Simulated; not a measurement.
# Pd4Sb2Ca4, HSE06: a self-consistent calculation at fixed positions

Program: an electronic-structure code (development build), plane waves with its own PAW datasets. The cell is a known structure type with other elements put in, at an estimated volume. It was generated, and needn't be a real material.

## Input

Lengths are in Å, energies in eV and positions fractional. Keys for the starting density, mixing and convergence are left out.

```yaml
crystal:
  lattice:
    - [-5.171686, 0.0, 2.87257]
    - [0.0, 0.0, 5.745139]
    - [0.0, 7.913291, 2.87257]
  atoms:
    - { symbol: Pd, position: [0.82116, 0.56043, 0.25272] }
    - { symbol: Pd, position: [0.17884, 0.63431, 0.74728] }
    - { symbol: Pd, position: [0.67884, 0.63159, 0.75272] }
    - { symbol: Pd, position: [0.32116, 0.06315, 0.24728] }
    - { symbol: Sb, position: [0.0, 0.3574, 0.0] }
    - { symbol: Sb, position: [0.5, 0.6074, 0.5] }
    - { symbol: Ca, position: [0.83136, 0.97979, 0.40606] }
    - { symbol: Ca, position: [0.16864, 0.21721, 0.59394] }
    - { symbol: Ca, position: [0.66864, 0.06115, 0.90606] }
    - { symbol: Ca, position: [0.33136, 0.63585, 0.09394] }
kpoints:
  mp_grid: { grid: [2, 2, 1], shift: [0, 0, 0] }
magnetization:
  spin_polarized: false
scf:
  occupations: { method: fermi_dirac }
hamiltonian:
  pseudopotentials: { kind: paw }
  xc: hse06
basis:
  ecutwfc: 420
```

## Result

The hybrid ran on the mesh above. Its free energy and density were then corrected to a 4×4×3 mesh, by adding the change that a PBE run showed between the two meshes.

- Free energy: -48158.4927 eV per cell, -4815.8493 eV per atom (its zero depends on the PAW datasets)
- Valence electrons: 142
- k-points at the start of the run: 3
- Spin: not polarised

Electrons near each atom are the smooth valence density's integral over a sphere (radii in Å: Pd 1.40, Sb 1.40, Ca 1.40). The spheres may overlap, only waves up to 11 Å⁻¹ are summed, and the values aren't ionic charges.

| Atom | Electrons |
|---|---|
| Pd 1 | 17.45 |
| Pd 2 | 17.45 |
| Pd 3 | 17.45 |
| Pd 4 | 17.45 |
| Sb 5 | 13.33 |
| Sb 6 | 13.33 |
| Ca 7 | 8.37 |
| Ca 8 | 8.37 |
| Ca 9 | 8.37 |
| Ca 10 | 8.37 |

Long-wave Fourier components of the smooth valence density, as its integral over the cell times exp(-iG·r), in electrons:

| h k l | d, Å | Re | Im |
|---|---|---|---|
| 0 1 0 | 4.787 | -26.1 | 16.8 |
| 0 1 1 | 4.787 | -16.8 | -26.1 |
| 1 1 0 | 4.787 | -16.8 | -26.1 |
| 1 1 1 | 4.787 | -26.1 | 16.8 |
| 1 0 1 | 4.329 | 10.6 | 0.00 |
| 1 0 -1 | 4.329 | 10.6 | 0.00 |
| 0 0 2 | 3.957 | -23.9 | 0.00 |
| 1 1 2 | 3.638 | 9.16 | 7.02 |
| 1 1 -1 | 3.638 | 7.03 | -9.16 |
| 0 1 2 | 3.638 | 7.02 | -9.16 |
| 0 1 -1 | 3.638 | 9.16 | 7.03 |
| 1 0 -2 | 3.143 | 20.1 | -0.01 |
| 1 0 2 | 3.143 | -20.1 | -0.01 |
| 1 -1 0 | 2.906 | 2.34 | 3.69 |

This state isn't known to be the ground state.
